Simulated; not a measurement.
# Sc5Pd4Si6, a composed functional: a self-consistent calculation at fixed positions

Program: an electronic-structure code (development build), plane waves with its own PAW datasets. The cell is a slab in vacuum. It was generated, and needn't be a real material.

## Input

Lengths are in Å, energies in eV and positions fractional. Keys for the starting density, mixing and convergence are left out.

```yaml
crystal:
  lattice:
    - [8.508013, 0.0, 0.0]
    - [2.018431, -8.226964, 0.0]
    - [0.0, 0.0, 11.718052]
  atoms:
    - { symbol: Sc, position: [0.056471, 0.944687, 0.074298] }
    - { symbol: Sc, position: [0.277975, 0.192057, 0.051059] }
    - { symbol: Sc, position: [0.775797, 0.708513, 0.06789] }
    - { symbol: Sc, position: [0.372466, 0.629822, 0.122865] }
    - { symbol: Sc, position: [0.683444, 0.314747, 0.017339] }
    - { symbol: Pd, position: [0.979121, 0.354521, 0.155578] }
    - { symbol: Pd, position: [0.59066, 0.759369, 0.30837] }
    - { symbol: Pd, position: [0.186147, 0.461599, 0.301019] }
    - { symbol: Pd, position: [0.620342, 0.004828, 0.17512] }
    - { symbol: Si, position: [0.059743, 0.682508, 0.202566] }
    - { symbol: Si, position: [0.870602, 0.852316, 0.255018] }
    - { symbol: Si, position: [0.138619, 0.12545, 0.267003] }
    - { symbol: Si, position: [0.376848, 0.942979, 0.194566] }
    - { symbol: Si, position: [0.507545, 0.301068, 0.220104] }
    - { symbol: Si, position: [0.701642, 0.465693, 0.223054] }
kpoints:
  mp_grid: { grid: [2, 3, 1], shift: [0.5, 0.5, 0.0] }
magnetization:
  spin_polarized: false
scf:
  occupations: { method: fermi_dirac, width: 0.0177 }
  lower_state_search: "off"
hamiltonian:
  pseudopotentials: { kind: paw }
  xc: { exchange: pbe, correlation: lyp }
basis:
  ecutwfc: 420
```

## Result

- Free energy: -42378.7099 eV per cell, -2825.2473 eV per atom (its zero depends on the PAW datasets)
- Energy extrapolated to zero smearing: -42378.6983 eV per cell
- Valence electrons: 151
- k-points at the start of the run: 3
- Spin: not polarised

Electrons near each atom are the smooth valence density's integral over a sphere (radii in Å: Sc 1.40, Pd 1.40, Si 1.40). The spheres may overlap, only waves up to 11 Å⁻¹ are summed, and the values aren't ionic charges.

| Atom | Electrons |
|---|---|
| Sc 1 | 9.44 |
| Sc 2 | 9.41 |
| Sc 3 | 9.41 |
| Sc 4 | 9.39 |
| Sc 5 | 9.35 |
| Pd 6 | 17.28 |
| Pd 7 | 17.18 |
| Pd 8 | 17.21 |
| Pd 9 | 17.47 |
| Si 10 | 3.89 |
| Si 11 | 3.62 |
| Si 12 | 3.14 |
| Si 13 | 3.59 |
| Si 14 | 3.17 |
| Si 15 | 3.28 |

Long-wave Fourier components of the smooth valence density, as its integral over the cell times exp(-iG·r), in electrons:

| h k l | d, Å | Re | Im |
|---|---|---|---|
| 0 0 1 | 11.718 | 55.5 | -106 |
| 1 0 0 | 8.263 | -4.06 | 5.44 |
| 0 1 0 | 8.227 | -7.44 | 1.45 |
| 1 0 1 | 6.753 | 6.13 | 11.9 |
| 1 0 -1 | 6.753 | 3.64 | 3.90 |
| 0 1 1 | 6.733 | 13.8 | -5.15 |
| 0 1 -1 | 6.733 | -0.49 | -19.4 |
| 1 1 0 | 6.680 | -29.0 | -5.18 |
| 0 0 2 | 5.859 | -27.9 | -43.7 |
| 1 1 1 | 5.803 | 1.96 | 24.7 |
| 1 1 -1 | 5.803 | 5.60 | -33.4 |
| 1 -1 0 | 5.239 | 0.16 | 29.8 |
| 1 -1 1 | 4.783 | 35.1 | -7.81 |
| 1 -1 -1 | 4.783 | -36.7 | -17.6 |

This state isn't known to be the ground state.
